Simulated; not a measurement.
# Se, a composed functional: a self-consistent calculation at fixed positions

Program: an electronic-structure code (development build), plane waves with its own PAW datasets. The system is an isolated atom, molecule or cluster in a periodic box.

## Input

Lengths are in Å, energies in eV and positions fractional. Keys for the starting density, mixing and convergence are left out.

```yaml
crystal:
  lattice:
    - [11.085008, 0.0, 0.0]
    - [0.0, 10.269277, 0.0]
    - [0.0, 0.0, 10.165694]
  atoms:
    - { symbol: Se, position: [0.456827, 0.981397, 0.526877] }
kpoints:
  mp_grid: { grid: [1, 1, 1], shift: [0.0, 0.0, 0.0] }
magnetization:
  spin_polarized: false
scf:
  occupations: { method: fermi_dirac }
  lower_state_search: "off"
hamiltonian:
  pseudopotentials: { kind: paw }
  xc: { exchange: r2scan, correlation: pbe }
basis:
  ecutwfc: 500
```

## Result

- Free energy: -5473.9134 eV per cell, -5473.9134 eV per atom (its zero depends on the PAW datasets)
- Energy extrapolated to zero smearing: -5473.7224 eV per cell
- Valence electrons: 16
- k-points at the start of the run: 1
- Spin: not polarised

Electrons near each atom are the smooth valence density's integral over a sphere (radii in Å: Se 1.40). The spheres may overlap, only waves up to 11 Å⁻¹ are summed, and the values aren't ionic charges.

| Atom | Electrons |
|---|---|
| Se 1 | 14.48 |

Long-wave Fourier components of the smooth valence density, as its integral over the cell times exp(-iG·r), in electrons:

| h k l | d, Å | Re | Im |
|---|---|---|---|
| 1 0 0 | 11.085 | -14.9 | -4.14 |
| 0 1 0 | 10.269 | 15.2 | 1.79 |
| 0 0 1 | 10.166 | -15.1 | 2.58 |
| 1 1 0 | 7.533 | -13.7 | -5.62 |
| 1 -1 0 | 7.533 | -14.7 | -2.28 |
| 1 0 1 | 7.492 | 14.7 | 1.52 |
| 1 0 -1 | 7.492 | 13.4 | 6.32 |
| 0 1 1 | 7.225 | -14.7 | 0.77 |
| 0 1 -1 | 7.225 | -14.1 | -4.16 |
| 1 1 1 | 6.053 | 13.9 | 3.10 |
| 1 1 -1 | 6.053 | 12.1 | 7.55 |
| 1 -1 1 | 6.053 | 14.3 | -0.21 |
| 1 -1 -1 | 6.053 | 13.5 | 4.53 |
| 2 0 0 | 5.543 | 12.0 | 7.22 |

This state isn't known to be the ground state.
